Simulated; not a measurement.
# Pb3Y, a composed functional: a self-consistent calculation at fixed positions

Program: an electronic-structure code (development build), plane waves with its own PAW datasets. The cell is a known structure type with other elements put in, at an estimated volume. It was generated, and needn't be a real material.

## Input

Lengths are in Å, energies in eV and positions fractional. Keys for the starting density, mixing and convergence are left out.

```yaml
crystal:
  lattice:
    - [4.76408, 0.0, 0.0]
    - [0.0, 4.76408, 0.0]
    - [0.0, 0.0, 4.76408]
  atoms:
    - { symbol: Pb, position: [0.0, 0.5, 0.5] }
    - { symbol: Pb, position: [0.5, 0.0, 0.5] }
    - { symbol: Pb, position: [0.5, 0.5, 0.0] }
    - { symbol: "Y", position: [0.0, 0.0, 0.0] }
kpoints:
  mp_grid: { grid: [2, 2, 2], shift: [0, 0, 0] }
magnetization:
  spin_polarized: false
scf:
  occupations: { method: methfessel_paxton, width: 0.0429 }
hamiltonian:
  pseudopotentials: { kind: paw }
  xc:
    exchange: pbe
    correlation: pbe
    exx: { coeff: 0.163, omega: 0.128 }
basis:
  ecutwfc: 420
```

## Result

The hybrid ran on the mesh above. Its free energy and density were then corrected to a 4×4×4 mesh, by adding the change that a PBE run showed between the two meshes.

- Free energy: -39577.8191 eV per cell, -9894.4548 eV per atom (its zero depends on the PAW datasets)
- Valence electrons: 53
- k-points at the start of the run: 4
- Spin: not polarised

Electrons near each atom are the smooth valence density's integral over a sphere (radii in Å: Pb 1.40, Y 1.40). The spheres may overlap, only waves up to 11 Å⁻¹ are summed, and the values aren't ionic charges.

| Atom | Electrons |
|---|---|
| Pb 1 | 12.10 |
| Pb 2 | 12.10 |
| Pb 3 | 12.10 |
| Y 4 | 8.81 |

Long-wave Fourier components of the smooth valence density, as its integral over the cell times exp(-iG·r), in electrons:

| h k l | d, Å | Re | Im |
|---|---|---|---|
| 0 0 1 | 4.764 | -2.86 | 0.00 |
| 0 1 0 | 4.764 | -2.86 | 0.00 |
| 1 0 0 | 4.764 | -2.86 | 0.00 |
| 0 1 1 | 3.369 | -2.58 | 0.00 |
| 0 1 -1 | 3.369 | -2.58 | 0.00 |
| 1 0 1 | 3.369 | -2.58 | 0.00 |
| 1 0 -1 | 3.369 | -2.58 | 0.00 |
| 1 1 0 | 3.369 | -2.58 | 0.00 |
| 1 -1 0 | 3.369 | -2.58 | 0.00 |
| 1 1 1 | 2.751 | 25.0 | 0.00 |
| 1 1 -1 | 2.751 | 25.0 | 0.00 |
| 1 -1 1 | 2.751 | 25.0 | 0.00 |
| 1 -1 -1 | 2.751 | 25.0 | 0.00 |
| 0 0 2 | 2.382 | 20.7 | 0.00 |

This state isn't known to be the ground state.
